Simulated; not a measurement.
# Mg2Pb2Li3Ba, PBE: a self-consistent calculation at fixed positions

Program: an electronic-structure code (development build), plane waves with its own PAW datasets. The cell is a crystal's, with a point defect. It was generated, and needn't be a real material.

## Input

Lengths are in Å, energies in eV and positions fractional. Keys for the starting density, mixing and convergence are left out.

```yaml
crystal:
  lattice:
    - [-3.858948, 6.970457, 3.48999]
    - [3.630401, -0.141268, 3.543979]
    - [3.64836, 3.459548, -0.159227]
  atoms:
    - { symbol: Mg, position: [0.00885, 0.009027, 0.997898] }
    - { symbol: Mg, position: [0.49315, 0.497007, 0.008794] }
    - { symbol: Pb, position: [0.251521, 0.75959, 0.500899] }
    - { symbol: Pb, position: [0.753203, 0.272409, 0.495864] }
    - { symbol: Li, position: [0.137375, 0.387119, 0.252977] }
    - { symbol: Li, position: [0.617201, 0.878159, 0.247417] }
    - { symbol: Li, position: [0.37198, 0.130251, 0.75265] }
    - { symbol: Ba, position: [0.864895, 0.607117, 0.766822] }
kpoints:
  mp_grid: { grid: [2, 4, 4], shift: [0.5, 0.0, 0.5] }
magnetization:
  spin_polarized: false
scf:
  occupations: { method: cold, width: 0.0245 }
  lower_state_search: "off"
hamiltonian:
  pseudopotentials: { kind: paw }
  xc: pbe
basis:
  ecutwfc: 420
```

## Result

- Free energy: -34224.3728 eV per cell, -4278.0466 eV per atom (its zero depends on the PAW datasets)
- Energy extrapolated to zero smearing: -34224.3729 eV per cell
- Valence electrons: 67
- k-points at the start of the run: 16
- Spin: not polarised

Electrons near each atom are the smooth valence density's integral over a sphere (radii in Å: Mg 1.40, Pb 1.40, Li 1.40, Ba 1.40). The spheres may overlap, only waves up to 11 Å⁻¹ are summed, and the values aren't ionic charges.

| Atom | Electrons |
|---|---|
| Mg 1 | 8.87 |
| Mg 2 | 8.79 |
| Pb 3 | 12.08 |
| Pb 4 | 12.19 |
| Li 5 | 2.60 |
| Li 6 | 2.60 |
| Li 7 | 2.53 |
| Ba 8 | 7.62 |

Long-wave Fourier components of the smooth valence density, as its integral over the cell times exp(-iG·r), in electrons:

| h k l | d, Å | Re | Im |
|---|---|---|---|
| 1 0 0 | 8.337 | 3.62 | 3.28 |
| 0 1 0 | 4.378 | -3.87 | 1.58 |
| 0 1 1 | 4.322 | -1.68 | -2.57 |
| 1 0 1 | 4.298 | -2.30 | 2.67 |
| 0 0 1 | 4.244 | -3.26 | 2.75 |
| 1 -1 0 | 4.220 | -4.08 | -4.80 |
| 2 0 0 | 4.168 | -4.74 | 3.63 |
| 1 1 1 | 3.999 | -2.74 | -1.76 |
| 1 -1 -1 | 3.694 | 22.5 | 1.33 |
| 1 1 0 | 3.604 | 22.3 | -2.93 |
| 2 0 1 | 3.503 | 22.0 | -0.84 |
| 1 0 -1 | 3.416 | 1.78 | -2.49 |
| 2 -1 0 | 3.354 | 2.29 | -2.74 |
| 2 1 1 | 3.158 | 1.44 | -2.83 |

This state isn't known to be the ground state.
